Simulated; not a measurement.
# Zn6P2Br6, a composed functional: a self-consistent calculation at fixed positions

Program: an electronic-structure code (development build), plane waves with its own PAW datasets. The cell is a known structure type with other elements put in, then strained and with its atoms displaced. It was generated, and needn't be a real material.

## Input

Lengths are in Å, energies in eV and positions fractional. Keys for the starting density, mixing and convergence are left out.

```yaml
crystal:
  lattice:
    - [3.802394, 6.438413, -0.058443]
    - [-3.862889, 6.47334, 0.012746]
    - [-0.066526, -0.024655, 7.212488]
  atoms:
    - { symbol: Zn, position: [0.994387, 0.995882, 0.501098] }
    - { symbol: Zn, position: [0.495585, 0.501255, 0.999049] }
    - { symbol: Zn, position: [0.001608, 0.49882, 0.991547] }
    - { symbol: Zn, position: [0.497103, 0.999415, 0.992912] }
    - { symbol: Zn, position: [0.329138, 0.34343, 0.491074] }
    - { symbol: Zn, position: [0.664827, 0.671255, 0.503881] }
    - { symbol: P, position: [0.334128, 0.3294, 0.841343] }
    - { symbol: P, position: [0.66495, 0.665832, 0.155705] }
    - { symbol: Br, position: [0.168975, 0.169543, 0.331309] }
    - { symbol: Br, position: [0.666628, 0.171036, 0.328546] }
    - { symbol: Br, position: [0.158498, 0.67456, 0.330218] }
    - { symbol: Br, position: [0.834001, 0.833793, 0.672115] }
    - { symbol: Br, position: [0.338883, 0.830244, 0.669026] }
    - { symbol: Br, position: [0.838508, 0.328914, 0.669162] }
kpoints:
  mp_grid: { grid: [3, 3, 3], shift: [0.5, 0.5, 0.0] }
magnetization:
  spin_polarized: false
scf:
  occupations: { method: fermi_dirac }
  lower_state_search: "off"
hamiltonian:
  pseudopotentials: { kind: paw }
  xc:
    exchange: { pbe: { weight: 1.0, kappa: 1.107, mu: 0.2259 } }
    correlation: pbe
basis:
  ecutwfc: 420
```

## Result

- Free energy: -38214.5671 eV per cell, -2729.6119 eV per atom (its zero depends on the PAW datasets)
- Energy extrapolated to zero smearing: -38214.5671 eV per cell
- Valence electrons: 124
- k-points at the start of the run: 14
- Spin: not polarised

Electrons near each atom are the smooth valence density's integral over a sphere (radii in Å: Zn 1.40, P 1.39, Br 1.40). The spheres may overlap, only waves up to 11 Å⁻¹ are summed, and the values aren't ionic charges.

| Atom | Electrons |
|---|---|
| Zn 1 | 11.34 |
| Zn 2 | 11.03 |
| Zn 3 | 10.95 |
| Zn 4 | 10.99 |
| Zn 5 | 11.15 |
| Zn 6 | 11.14 |
| P 7 | 4.44 |
| P 8 | 4.40 |
| Br 9 | 6.16 |
| Br 10 | 6.17 |
| Br 11 | 6.16 |
| Br 12 | 6.19 |
| Br 13 | 6.17 |
| Br 14 | 6.15 |

Long-wave Fourier components of the smooth valence density, as its integral over the cell times exp(-iG·r), in electrons:

| h k l | d, Å | Re | Im |
|---|---|---|---|
| 0 0 1 | 7.211 | -12.7 | 0.90 |
| 0 1 0 | 6.618 | -9.39 | 0.72 |
| 1 0 0 | 6.564 | -8.94 | -0.33 |
| 1 1 0 | 6.456 | -9.13 | 0.84 |
| 0 1 1 | 4.906 | -17.5 | -0.44 |
| 1 0 -1 | 4.902 | -11.7 | -0.77 |
| 0 1 -1 | 4.846 | -11.0 | -0.82 |
| 1 1 -1 | 4.827 | -17.9 | 0.09 |
| 1 0 1 | 4.808 | -17.8 | -0.47 |
| 1 1 1 | 4.793 | -11.3 | -1.66 |
| 1 -1 0 | 3.832 | 15.8 | 1.58 |
| 1 2 0 | 3.768 | 15.7 | -0.53 |
| 2 1 0 | 3.738 | 15.7 | 1.53 |
| 0 0 2 | 3.606 | 40.5 | 2.32 |

This state isn't known to be the ground state.
